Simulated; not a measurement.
# Br6Cr2Cs2, PBE: a self-consistent calculation at fixed positions

Program: an electronic-structure code (development build), plane waves with its own PAW datasets. The cell matches entry 2107039 of the Crystallography Open Database, at 1.034 times its volume per atom.

## Input

Lengths are in Å, energies in eV and positions fractional. Keys for the starting density, mixing and convergence are left out.

```yaml
crystal:
  lattice:
    - [3.835986, 6.644122, 0.0]
    - [-3.835986, 6.644122, 0.0]
    - [0.0, 0.0, 6.577998]
  atoms:
    - { symbol: Br, position: [0.1614, 0.6772, 0.2715] }
    - { symbol: Br, position: [0.3228, 0.8386, 0.7715] }
    - { symbol: Br, position: [0.1614, 0.1614, 0.2715] }
    - { symbol: Br, position: [0.8386, 0.3228, 0.7715] }
    - { symbol: Br, position: [0.6772, 0.1614, 0.2715] }
    - { symbol: Br, position: [0.8386, 0.8386, 0.7715] }
    - { symbol: Cr, position: [0.0, 0.0, 0.9954] }
    - { symbol: Cr, position: [0.0, 0.0, 0.4954] }
    - { symbol: Cs, position: [0.3333, 0.3334, 0.75] }
    - { symbol: Cs, position: [0.6666, 0.6667, 0.25] }
kpoints:
  mp_grid: { grid: [3, 3, 3], shift: [0.0, 0.0, 0.5] }
magnetization:
  spin_polarized: false
scf:
  occupations: { method: fermi_dirac }
  lower_state_search: "off"
hamiltonian:
  pseudopotentials: { kind: paw }
  xc: pbe
basis:
  ecutwfc: 420
```

## Result

- Free energy: -34803.8739 eV per cell, -3480.3874 eV per atom (its zero depends on the PAW datasets)
- Energy extrapolated to zero smearing: -34803.5956 eV per cell
- Valence electrons: 88
- k-points at the start of the run: 10
- Spin: not polarised

Electrons near each atom are the smooth valence density's integral over a sphere (radii in Å: Br 1.40, Cr 1.40, Cs 1.40). The spheres may overlap, only waves up to 11 Å⁻¹ are summed, and the values aren't ionic charges.

| Atom | Electrons |
|---|---|
| Br 1 | 6.07 |
| Br 2 | 6.07 |
| Br 3 | 6.07 |
| Br 4 | 6.07 |
| Br 5 | 6.07 |
| Br 6 | 6.07 |
| Cr 7 | 12.92 |
| Cr 8 | 12.92 |
| Cs 9 | 6.68 |
| Cs 10 | 6.68 |

Long-wave Fourier components of the smooth valence density, as the integral over the cell of the density times exp(-iG·r), in electrons:

| h k l | d, Å | Re | Im |
|---|---|---|---|
| 0 1 0 | 6.644 | 25.7 | 0.00 |
| 1 0 0 | 6.644 | 25.7 | 0.00 |
| 1 1 0 | 6.644 | 25.7 | 0.00 |
| 0 1 1 | 4.675 | 1.68 | 1.07 |
| 0 1 -1 | 4.675 | -1.68 | 1.08 |
| 1 0 1 | 4.675 | 1.68 | 1.08 |
| 1 0 -1 | 4.675 | -1.68 | 1.07 |
| 1 1 1 | 4.675 | -1.68 | -1.08 |
| 1 1 -1 | 4.675 | 1.68 | -1.08 |
| 1 -1 0 | 3.836 | 21.9 | 0.01 |
| 1 2 0 | 3.836 | 21.9 | 0.00 |
| 2 1 0 | 3.836 | 21.9 | 0.00 |
| 0 2 0 | 3.322 | 6.11 | 0.00 |
| 2 0 0 | 3.322 | 6.11 | 0.00 |

This state isn't known to be the ground state. Spin polarisation was switched off, and a magnetic state may lie much lower.
